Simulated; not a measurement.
# RhSi, BLYP: a self-consistent calculation at fixed positions

Program: an electronic-structure code (development build), plane waves with its own PAW datasets. The system is an isolated atom, molecule or cluster in a periodic box.

## Input

Lengths are in Å, energies in eV and positions fractional. Keys for the starting density, mixing and convergence are left out.

```yaml
crystal:
  lattice:
    - [10.708578, 0.0, 0.0]
    - [0.0, 12.01718, 0.0]
    - [0.0, 0.0, 10.641107]
  atoms:
    - { symbol: Rh, position: [0.087979, 0.021311, 0.062955] }
    - { symbol: Si, position: [0.279055, 0.083948, 0.012181] }
kpoints:
  mp_grid: { grid: [1, 1, 1], shift: [0.0, 0.0, 0.0] }
magnetization:
  spin_polarized: false
scf:
  occupations: { method: fermi_dirac }
  lower_state_search: "off"
hamiltonian:
  pseudopotentials: { kind: paw }
  xc: blyp
basis:
  ecutwfc: 420
```

## Result

- Free energy: -7052.1499 eV per cell, -3526.0749 eV per atom (its zero depends on the PAW datasets)
- Energy extrapolated to zero smearing: -7052.0514 eV per cell
- Valence electrons: 21
- k-points at the start of the run: 1
- Spin: not polarised

Electrons near each atom are the smooth valence density's integral over a sphere (radii in Å: Rh 1.40, Si 1.40). The spheres may overlap, only waves up to 11 Å⁻¹ are summed, and the values aren't ionic charges.

| Atom | Electrons |
|---|---|
| Rh 1 | 15.97 |
| Si 2 | 2.93 |

Long-wave Fourier components of the smooth valence density, as its integral over the cell times exp(-iG·r), in electrons:

| h k l | d, Å | Re | Im |
|---|---|---|---|
| 0 1 0 | 12.017 | 19.5 | -4.05 |
| 1 0 0 | 10.709 | 13.3 | -12.1 |
| 0 0 1 | 10.641 | 18.6 | -6.55 |
| 1 1 0 | 7.995 | 10.2 | -12.6 |
| 1 -1 0 | 7.995 | 15.5 | -9.55 |
| 0 1 1 | 7.967 | 16.3 | -9.83 |
| 0 1 -1 | 7.967 | 18.2 | 2.63 |
| 1 0 1 | 7.548 | 8.28 | -15.8 |
| 1 0 -1 | 7.548 | 15.2 | -5.71 |
| 1 1 1 | 6.392 | 5.01 | -15.5 |
| 1 1 -1 | 6.392 | 13.0 | -6.87 |
| 1 -1 1 | 6.392 | 11.2 | -13.9 |
| 1 -1 -1 | 6.392 | 16.4 | -3.10 |
| 0 2 0 | 6.009 | 15.8 | -6.47 |

This state isn't known to be the ground state.
